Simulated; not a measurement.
# Cd2O10Se4, r2SCAN: a self-consistent calculation at fixed positions

Program: an electronic-structure code (development build), plane waves with its own PAW datasets. The cell is a crystal's, with a point defect. It was generated, and needn't be a real material.

## Input

Lengths are in Å, energies in eV and positions fractional. Keys for the starting density, mixing and convergence are left out.

```yaml
crystal:
  lattice:
    - [3.995807, 5.61423, 0.006063]
    - [3.998987, -5.616484, -0.003794]
    - [2.941177, -0.005398, -5.215066]
  atoms:
    - { symbol: Cd, position: [0.570786, 0.40925, 0.752508] }
    - { symbol: Cd, position: [0.412683, 0.603832, 0.257698] }
    - { symbol: O, position: [0.322623, 0.01541, 0.391886] }
    - { symbol: Se, position: [0.988577, 0.713315, 0.111434] }
    - { symbol: Se, position: [0.724401, 0.008146, 0.607063] }
    - { symbol: Se, position: [0.033469, 0.283687, 0.867857] }
    - { symbol: O, position: [0.435406, 0.898638, 0.286487] }
    - { symbol: O, position: [0.09661, 0.506957, 0.220311] }
    - { symbol: O, position: [0.513802, 0.044644, 0.738775] }
    - { symbol: O, position: [0.924179, 0.471731, 0.801052] }
    - { symbol: O, position: [0.384119, 0.280731, 0.187321] }
    - { symbol: O, position: [0.722052, 0.585635, 0.280436] }
    - { symbol: O, position: [0.623534, 0.720378, 0.785814] }
    - { symbol: O, position: [0.264356, 0.419667, 0.705556] }
    - { symbol: Se, position: [0.117005, 0.932199, 0.23324] }
    - { symbol: O, position: [0.919791, 0.094486, 0.764345] }
kpoints:
  mp_grid: { grid: [3, 3, 4], shift: [0.0, 0.0, 0.5] }
magnetization:
  spin_polarized: false
scf:
  occupations: { method: fermi_dirac }
  lower_state_search: "off"
hamiltonian:
  pseudopotentials: { kind: paw }
  xc: r2scan
total_charge: 1
basis:
  ecutwfc: 500
```

## Result

- Free energy: -44116.4069 eV per cell, -2757.2754 eV per atom (its zero depends on the PAW datasets)
- Energy extrapolated to zero smearing: -44116.3275 eV per cell
- Valence electrons: 163
- k-points at the start of the run: 18
- Spin: not polarised

Electrons near each atom are the smooth valence density's integral over a sphere (radii in Å: Cd 1.40, O 0.95, Se 1.40). The spheres may overlap, only waves up to 11 Å⁻¹ are summed, and the values aren't ionic charges.

| Atom | Electrons |
|---|---|
| Cd 1 | 18.56 |
| Cd 2 | 18.69 |
| O 3 | 5.55 |
| Se 4 | 16.75 |
| Se 5 | 16.57 |
| Se 6 | 18.29 |
| O 7 | 5.67 |
| O 8 | 5.57 |
| O 9 | 5.84 |
| O 10 | 5.68 |
| O 11 | 5.43 |
| O 12 | 5.86 |
| O 13 | 5.73 |
| O 14 | 6.30 |
| Se 15 | 15.69 |
| O 16 | 5.87 |

Long-wave Fourier components of the smooth valence density, as its integral over the cell times exp(-iG·r), in electrons:

| h k l | d, Å | Re | Im |
|---|---|---|---|
| 1 0 0 | 5.920 | -3.27 | -3.53 |
| 0 1 0 | 5.918 | -11.3 | 3.85 |
| 1 -1 0 | 5.615 | 11.4 | 3.90 |
| 0 0 1 | 5.216 | 8.18 | -1.55 |
| 0 1 1 | 5.115 | 28.0 | -2.22 |
| 1 0 1 | 5.108 | -14.6 | -12.5 |
| 1 1 1 | 3.918 | -5.90 | -14.7 |
| 1 -1 -1 | 3.825 | 24.6 | -9.39 |
| 1 -1 1 | 3.818 | -19.5 | -9.74 |
| 1 1 0 | 3.482 | 10.1 | 2.06 |
| 2 -1 0 | 3.298 | -13.4 | -3.62 |
| 1 -2 0 | 3.297 | -25.0 | 1.09 |
| 1 0 -1 | 3.292 | 56.2 | -1.90 |
| 0 1 -1 | 3.290 | -55.2 | 2.15 |

This state isn't known to be the ground state.
